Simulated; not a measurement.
# SeYb, r2SCAN with spin-orbit coupling: a self-consistent calculation at fixed positions

Program: an electronic-structure code (development build), plane waves with its own PAW datasets. The cell is a known structure type with other elements put in, then strained and with its atoms displaced. It was generated, and needn't be a real material.

## Input

Lengths are in Å, energies in eV and positions fractional. Keys for the starting density, mixing and convergence are left out.

```yaml
crystal:
  lattice:
    - [5.3e-05, 2.863425, 2.826116]
    - [2.779985, 0.021626, 2.804543]
    - [2.799797, 2.861663, 0.001815]
  atoms:
    - { symbol: Se, position: [0.454928, 0.4877, 0.538528] }
    - { symbol: Yb, position: [0.011327, 0.031147, 0.97118], spin: 1, spin_axis: [0.69934, 0.71479, 0.00045] }
kpoints:
  mp_grid: { grid: [6, 6, 6], shift: [0.5, 0.0, 0.5] }
magnetization:
  noncollinear: true
  spin_orbit: true
scf:
  occupations: { method: gaussian, width: 0.066 }
hamiltonian:
  pseudopotentials: { kind: paw_fr }
  xc: r2scan
basis:
  ecutwfc: 500
```

## Result

- Free energy: -19260.8683 eV per cell, -9630.4341 eV per atom (its zero depends on the PAW datasets)
- Energy extrapolated to zero smearing: -19260.8674 eV per cell
- Valence electrons: 40
- k-points at the start of the run: 216
- Spin: spinor wavefunctions, with every site's spin moment under 0.01 μB

Electrons near each atom are the smooth valence density's integral over a sphere (radii in Å: Se 1.40, Yb 1.40). The spheres may overlap, only waves up to 11 Å⁻¹ are summed, and the values aren't ionic charges.

| Atom | Electrons |
|---|---|
| Se 1 | 15.33 |
| Yb 2 | 22.18 |

Long-wave Fourier components of the smooth valence density, as its integral over the cell times exp(-iG·r), in electrons:

| h k l | d, Å | Re | Im |
|---|---|---|---|
| 1 0 0 | 3.263 | 6.13 | -4.48 |
| 1 1 1 | 3.263 | 5.73 | -2.86 |
| 0 0 1 | 3.261 | 5.77 | 5.91 |
| 0 1 0 | 3.230 | 5.39 | -4.24 |
| 1 0 1 | 2.852 | 26.5 | 2.19 |
| 1 1 0 | 2.814 | 25.1 | -0.47 |
| 0 1 1 | 2.790 | 26.0 | -1.94 |
| 2 1 1 | 2.011 | 19.0 | 1.18 |
| 1 1 2 | 2.001 | 19.6 | 0.17 |
| 0 1 -1 | 1.995 | 18.4 | -1.94 |
| 1 0 -1 | 1.988 | 18.1 | 0.92 |
| 1 -1 0 | 1.987 | 19.3 | 3.05 |
| 1 2 1 | 1.974 | 18.8 | -1.77 |
| 2 1 2 | 1.720 | 3.46 | -0.82 |

This state isn't known to be the ground state.
